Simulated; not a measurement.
# PrP, PBE: a self-consistent calculation at fixed positions

Program: an electronic-structure code (development build), plane waves with its own PAW datasets. The cell is a known structure type with other elements put in, at an estimated volume. It was generated, and needn't be a real material.

## Input

Lengths are in Å, energies in eV and positions fractional. Keys for the starting density, mixing and convergence are left out.

```yaml
crystal:
  lattice:
    - [0.0, 2.926989, 2.926989]
    - [2.926989, 0.0, 2.926989]
    - [2.926989, 2.926989, 0.0]
  atoms:
    - { symbol: Pr, position: [0.0, 0.0, 0.0] }
    - { symbol: P, position: [0.5, 0.5, 0.5] }
kpoints:
  mp_grid: { grid: [5, 5, 5], shift: [0.0, 0.0, 0.0] }
magnetization:
  spin_polarized: false
scf:
  occupations: { method: methfessel_paxton, width: 0.0518 }
  lower_state_search: "off"
hamiltonian:
  pseudopotentials: { kind: paw }
  xc: pbe
basis:
  ecutwfc: 420
```

## Result

- Free energy: -7692.5802 eV per cell, -3846.2901 eV per atom (its zero depends on the PAW datasets)
- Energy extrapolated to zero smearing: -7692.5814 eV per cell
- Valence electrons: 18
- k-points at the start of the run: 10
- Spin: not polarised

Electrons near each atom are the smooth valence density's integral over a sphere (radii in Å: Pr 1.40, P 1.39). The spheres may overlap, only waves up to 11 Å⁻¹ are summed, and the values aren't ionic charges.

| Atom | Electrons |
|---|---|
| Pr 1 | 10.38 |
| P 2 | 4.54 |

Long-wave Fourier components of the smooth valence density, as its integral over the cell times exp(-iG·r), in electrons:

| h k l | d, Å | Re | Im |
|---|---|---|---|
| 0 1 0 | 3.380 | 4.18 | 0.00 |
| 1 0 0 | 3.380 | 4.18 | 0.00 |
| 1 1 1 | 3.380 | 4.18 | 0.00 |
| 0 0 1 | 3.380 | 4.18 | 0.00 |
| 0 1 1 | 2.927 | 7.04 | 0.00 |
| 1 0 1 | 2.927 | 7.04 | 0.00 |
| 1 1 0 | 2.927 | 7.04 | 0.00 |
| 0 1 -1 | 2.070 | 3.04 | 0.00 |
| 1 0 -1 | 2.070 | 3.04 | 0.00 |
| 1 1 2 | 2.070 | 3.04 | 0.00 |
| 1 2 1 | 2.070 | 3.04 | 0.00 |
| 1 -1 0 | 2.070 | 3.04 | 0.00 |
| 2 1 1 | 2.070 | 3.04 | 0.00 |
| 0 2 1 | 1.765 | 1.55 | 0.00 |

This state isn't known to be the ground state.
